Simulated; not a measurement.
# Co2N5H4PtMn3, a composed functional: a self-consistent calculation at fixed positions

Program: an electronic-structure code (development build), plane waves with its own PAW datasets. The cell is a stack of two films. It was generated, and needn't be a real material.

## Input

Lengths are in Å, energies in eV and positions fractional. Keys for the starting density, mixing and convergence are left out.

```yaml
crystal:
  lattice:
    - [3.669973, 0.002784, 0.000278]
    - [0.003358, 4.428669, 0.001031]
    - [0.000776, 0.002387, 10.24865]
  atoms:
    - { symbol: Co, position: [0.451799, 0.495101, 0.041388] }
    - { symbol: Co, position: [0.928881, 0.487591, 0.314959] }
    - { symbol: "N", position: [0.917089, 0.715896, 0.13239] }
    - { symbol: "N", position: [0.417475, 0.709236, 0.403336] }
    - { symbol: "N", position: [0.42531, 0.259672, 0.227261] }
    - { symbol: "N", position: [0.936181, 0.267546, 0.498249] }
    - { symbol: H, position: [0.92608, 0.908739, 0.136281] }
    - { symbol: H, position: [0.426104, 0.922432, 0.406618] }
    - { symbol: H, position: [0.424589, 0.06273, 0.228957] }
    - { symbol: H, position: [0.909895, 0.060188, 0.491327] }
    - { symbol: Pt, position: [0.896, 0.678362, 0.652852] }
    - { symbol: Mn, position: [0.405146, 0.678003, 0.856584] }
    - { symbol: Mn, position: [0.393267, 0.17344, 0.656345] }
    - { symbol: Mn, position: [0.897875, 0.184858, 0.855248] }
    - { symbol: "N", position: [0.387808, 0.180553, 0.856613] }
kpoints:
  mp_grid: { grid: [5, 4, 2], shift: [0.0, 0.0, 0.5] }
magnetization:
  spin_polarized: false
scf:
  occupations: { method: fermi_dirac }
  lower_state_search: "off"
hamiltonian:
  pseudopotentials: { kind: paw }
  xc: { exchange: { b88: 0.13, slater: 0.87 }, correlation: pbe }
basis:
  ecutwfc: 420
```

## Result

- Free energy: -35672.9206 eV per cell, -2378.1947 eV per atom (its zero depends on the PAW datasets)
- Energy extrapolated to zero smearing: -35672.5966 eV per cell
- Valence electrons: 126
- k-points at the start of the run: 20
- Spin: not polarised

Electrons near each atom are the smooth valence density's integral over a sphere (radii in Å: Co 1.39, N 1.02, H 0.66, Pt 1.40, Mn 1.40). The spheres may overlap, only waves up to 11 Å⁻¹ are summed, and the values aren't ionic charges.

| Atom | Electrons |
|---|---|
| Co 1 | 16.55 |
| Co 2 | 16.32 |
| N 3 | 4.90 |
| N 4 | 4.72 |
| N 5 | 4.90 |
| N 6 | 4.83 |
| H 7 | 1.30 |
| H 8 | 1.09 |
| H 9 | 1.26 |
| H 10 | 1.13 |
| Pt 11 | 16.63 |
| Mn 12 | 14.58 |
| Mn 13 | 14.23 |
| Mn 14 | 15.06 |
| N 15 | 4.92 |

Long-wave Fourier components of the smooth valence density, as its integral over the cell times exp(-iG·r), in electrons:

| h k l | d, Å | Re | Im |
|---|---|---|---|
| 0 0 1 | 10.249 | 6.49 | 19.7 |
| 0 0 2 | 5.124 | -13.0 | 5.35 |
| 0 1 0 | 4.429 | -28.2 | -3.80 |
| 0 1 1 | 4.066 | -5.00 | 17.2 |
| 0 1 -1 | 4.065 | -9.21 | -17.5 |
| 1 0 0 | 3.670 | -2.82 | 0.17 |
| 1 0 1 | 3.455 | -14.6 | -12.9 |
| 1 0 -1 | 3.455 | -22.3 | -0.28 |
| 0 0 3 | 3.416 | 12.4 | 7.89 |
| 0 1 2 | 3.352 | 0.95 | 0.28 |
| 0 1 -2 | 3.350 | -7.53 | 4.34 |
| 1 0 2 | 2.984 | -12.8 | 1.31 |
| 1 0 -2 | 2.983 | -11.4 | -9.34 |
| 1 1 0 | 2.828 | -3.01 | -1.98 |

This state isn't known to be the ground state.
